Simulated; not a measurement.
# Se2B4O8F2, a composed functional: a self-consistent calculation at fixed positions

Program: an electronic-structure code (development build), plane waves with its own PAW datasets. The cell is a known structure type with other elements put in, at an estimated volume. It was generated, and needn't be a real material.

## Input

Lengths are in Å, energies in eV and positions fractional. Keys for the starting density, mixing and convergence are left out.

```yaml
crystal:
  lattice:
    - [4.336165, 0.0, 0.0]
    - [-1.611187, 6.096785, 0.0]
    - [-0.624429, -0.529232, 6.940818]
  atoms:
    - { symbol: Se, position: [0.3818, 0.5996, 0.29303] }
    - { symbol: Se, position: [0.6182, 0.4004, 0.70697] }
    - { symbol: B, position: [0.024, 0.95, 0.288] }
    - { symbol: B, position: [0.976, 0.05, 0.712] }
    - { symbol: O, position: [0.35, 0.967, 0.2961] }
    - { symbol: O, position: [0.65, 0.033, 0.7039] }
    - { symbol: F, position: [0.537, 0.249, 0.0955] }
    - { symbol: F, position: [0.463, 0.751, 0.9045] }
    - { symbol: O, position: [0.826, 0.743, 0.2816] }
    - { symbol: O, position: [0.174, 0.257, 0.7184] }
    - { symbol: B, position: [0.61, 0.172, 0.278] }
    - { symbol: B, position: [0.39, 0.828, 0.722] }
    - { symbol: O, position: [0.581, 0.346, 0.4222] }
    - { symbol: O, position: [0.419, 0.654, 0.5778] }
    - { symbol: O, position: [0.911, 0.13, 0.293] }
    - { symbol: O, position: [0.089, 0.87, 0.707] }
kpoints:
  mp_grid: { grid: [4, 3, 3], shift: [0.0, 0.5, 0.0] }
magnetization:
  spin_polarized: false
scf:
  occupations: { method: gaussian, width: 0.1813 }
  lower_state_search: "off"
hamiltonian:
  pseudopotentials: { kind: paw }
  xc: { exchange: r2scan, correlation: pbesol }
basis:
  ecutwfc: 500
```

## Result

- Free energy: -17779.3381 eV per cell, -1111.2086 eV per atom (its zero depends on the PAW datasets)
- Energy extrapolated to zero smearing: -17779.3345 eV per cell
- Valence electrons: 106
- k-points at the start of the run: 19
- Spin: not polarised

Electrons near each atom are the smooth valence density's integral over a sphere (radii in Å: Se 1.40, B 1.15, O 0.95, F 0.96). The spheres may overlap, only waves up to 11 Å⁻¹ are summed, and the values aren't ionic charges.

| Atom | Electrons |
|---|---|
| Se 1 | 14.83 |
| Se 2 | 14.83 |
| B 3 | 5.39 |
| B 4 | 5.39 |
| O 5 | 6.02 |
| O 6 | 6.02 |
| F 7 | 6.86 |
| F 8 | 6.86 |
| O 9 | 5.88 |
| O 10 | 5.88 |
| B 11 | 5.25 |
| B 12 | 5.25 |
| O 13 | 5.77 |
| O 14 | 5.77 |
| O 15 | 6.12 |
| O 16 | 6.12 |

Long-wave Fourier components of the smooth valence density, as its integral over the cell times exp(-iG·r), in electrons:

| h k l | d, Å | Re | Im |
|---|---|---|---|
| 0 0 1 | 6.941 | -17.2 | 0.00 |
| 0 1 0 | 6.079 | -4.31 | 0.00 |
| 0 1 -1 | 4.756 | -1.29 | 0.00 |
| 0 1 1 | 4.410 | 11.1 | 0.00 |
| 1 0 0 | 4.169 | -31.2 | 0.00 |
| 1 -1 0 | 3.954 | 6.06 | 0.00 |
| 1 0 -1 | 3.753 | 5.10 | 0.00 |
| 1 -1 -1 | 3.513 | -11.3 | 0.00 |
| 0 0 2 | 3.470 | -40.7 | 0.00 |
| 1 0 1 | 3.417 | -3.55 | 0.00 |
| 1 -1 1 | 3.362 | 2.30 | 0.00 |
| 0 1 -2 | 3.118 | 8.21 | 0.00 |
| 1 1 0 | 3.083 | 31.5 | 0.00 |
| 0 2 0 | 3.040 | -8.24 | 0.00 |

This state isn't known to be the ground state.
